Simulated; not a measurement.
# Mn2Ga2W6, a composed functional: a self-consistent calculation at fixed positions

Program: an electronic-structure code (development build), plane waves with its own PAW datasets. The cell is a known structure type with other elements put in, at an estimated volume. It was generated, and needn't be a real material.

## Input

Lengths are in Å, energies in eV and positions fractional. Keys for the starting density, mixing and convergence are left out.

```yaml
crystal:
  lattice:
    - [0.0, -3.28501, 4.792615]
    - [2.712121, -1.853557, -4.792615]
    - [3.511871, 1.853557, 4.792615]
  atoms:
    - { symbol: Mn, position: [0.6383, 0.3617, 0.0851] }
    - { symbol: Mn, position: [0.3617, 0.6383, 0.9149] }
    - { symbol: Ga, position: [0.8488, 0.1512, 0.4536] }
    - { symbol: Ga, position: [0.1512, 0.8488, 0.5464] }
    - { symbol: W, position: [0.04, 0.557, 0.744] }
    - { symbol: W, position: [0.443, 0.227, 0.744] }
    - { symbol: W, position: [0.773, 0.96, 0.744] }
    - { symbol: W, position: [0.96, 0.443, 0.256] }
    - { symbol: W, position: [0.557, 0.773, 0.256] }
    - { symbol: W, position: [0.227, 0.04, 0.256] }
kpoints:
  mp_grid: { grid: [4, 4, 4], shift: [0.0, 0.0, 0.0] }
magnetization:
  spin_polarized: false
scf:
  occupations: { method: fermi_dirac }
  lower_state_search: "off"
hamiltonian:
  pseudopotentials: { kind: paw }
  xc: { exchange: { slater: 0.38, rpw86: 0.62 }, correlation: pbe }
basis:
  ecutwfc: 420
```

## Result

- Free energy: -77070.4445 eV per cell, -7707.0445 eV per atom (its zero depends on the PAW datasets)
- Energy extrapolated to zero smearing: -77070.3033 eV per cell
- Valence electrons: 140
- k-points at the start of the run: 14
- Spin: not polarised

Electrons near each atom are the smooth valence density's integral over a sphere (radii in Å: Mn 1.40, Ga 1.40, W 1.40). The spheres may overlap, only waves up to 11 Å⁻¹ are summed, and the values aren't ionic charges.

| Atom | Electrons |
|---|---|
| Mn 1 | 15.63 |
| Mn 2 | 15.63 |
| Ga 3 | 14.21 |
| Ga 4 | 14.21 |
| W 5 | 12.73 |
| W 6 | 12.73 |
| W 7 | 12.73 |
| W 8 | 12.73 |
| W 9 | 12.73 |
| W 10 | 12.73 |

Long-wave Fourier components of the smooth valence density, as its integral over the cell times exp(-iG·r), in electrons:

| h k l | d, Å | Re | Im |
|---|---|---|---|
| 0 0 1 | 5.243 | -1.63 | 0.00 |
| 1 0 0 | 4.793 | 0.03 | 0.00 |
| 1 -1 1 | 4.793 | 0.03 | 0.00 |
| 0 1 0 | 4.793 | 0.03 | 0.00 |
| 1 0 1 | 4.239 | -18.9 | 0.00 |
| 1 -1 0 | 4.239 | -18.9 | 0.00 |
| 0 1 -1 | 4.239 | -18.9 | 0.00 |
| 0 1 1 | 3.098 | -29.0 | 0.00 |
| 1 0 -1 | 3.098 | -29.0 | 0.00 |
| 1 -1 2 | 3.098 | -29.0 | 0.00 |
| 1 1 0 | 2.905 | 18.7 | 0.00 |
| 2 -1 1 | 2.905 | 18.7 | 0.00 |
| 1 -2 1 | 2.905 | 18.7 | 0.00 |
| 1 0 2 | 2.667 | 5.72 | 0.00 |

This state isn't known to be the ground state.
